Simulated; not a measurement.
# Al2H6, Hartree-Fock: a self-consistent calculation at fixed positions

Program: an electronic-structure code (development build), plane waves with its own PAW datasets. The cell is a known structure type with other elements put in, then strained and with its atoms displaced. It was generated, and needn't be a real material.

## Input

Lengths are in Å, energies in eV and positions fractional. Keys for the starting density, mixing and convergence are left out.

```yaml
crystal:
  lattice:
    - [4.312549, -0.002109, -0.001424]
    - [-2.158101, 3.749882, -0.000455]
    - [-2.158082, 1.249527, 3.642573]
  atoms:
    - { symbol: Al, position: [0.04651, 0.043229, 0.005535] }
    - { symbol: Al, position: [0.524999, 0.457223, 0.501829] }
    - { symbol: H, position: [0.664215, 0.772041, 0.716861] }
    - { symbol: H, position: [0.210014, 0.144265, 0.746991] }
    - { symbol: H, position: [0.824556, 0.308372, 0.775572] }
    - { symbol: H, position: [0.294889, 0.231911, 0.287082] }
    - { symbol: H, position: [0.745665, 0.809371, 0.245897] }
    - { symbol: H, position: [0.178474, 0.650129, 0.270012] }
kpoints:
  mp_grid: { grid: [3, 3, 3], shift: [0, 0, 0] }
magnetization:
  spin_polarized: false
scf:
  occupations: { method: fermi_dirac }
hamiltonian:
  pseudopotentials: { kind: paw }
  xc: hf
basis:
  ecutwfc: 420
```

## Result

The hybrid ran on the mesh above. Its free energy and density were then corrected to a 5×5×5 mesh, by adding the change that a PBE run showed between the two meshes.

- Free energy: -1143.3795 eV per cell, -142.9224 eV per atom (its zero depends on the PAW datasets)
- Valence electrons: 12
- k-points at the start of the run: 14
- Spin: not polarised

Electrons near each atom are the smooth valence density's integral over a sphere (radii in Å: Al 1.40, H 0.66). The spheres may overlap, only waves up to 11 Å⁻¹ are summed, and the values aren't ionic charges.

| Atom | Electrons |
|---|---|
| Al 1 | 3.12 |
| Al 2 | 3.16 |
| H 3 | 0.78 |
| H 4 | 0.88 |
| H 5 | 0.92 |
| H 6 | 0.96 |
| H 7 | 0.85 |
| H 8 | 0.80 |

Long-wave Fourier components of the smooth valence density, as its integral over the cell times exp(-iG·r), in electrons:

| h k l | d, Å | Re | Im |
|---|---|---|---|
| 0 0 1 | 3.642 | -0.34 | -0.01 |
| 0 1 0 | 3.547 | 0.24 | -0.27 |
| 1 -1 -1 | 3.539 | -0.19 | 0.33 |
| 1 0 0 | 3.535 | 0.26 | -0.15 |
| 0 1 1 | 3.090 | 2.23 | 0.26 |
| 1 -1 0 | 3.086 | 2.28 | 0.21 |
| 1 0 -1 | 3.086 | 2.46 | 0.02 |
| 0 1 -1 | 2.208 | -1.10 | -0.46 |
| 1 -1 -2 | 2.206 | -1.34 | -0.02 |
| 1 0 1 | 2.204 | -1.03 | 0.30 |
| 1 -2 -1 | 2.163 | -1.54 | -0.16 |
| 1 1 0 | 2.161 | -1.58 | -0.38 |
| 2 -1 -1 | 2.156 | -1.57 | 0.10 |
| 0 1 2 | 1.887 | 0.40 | 0.09 |

This state isn't known to be the ground state.
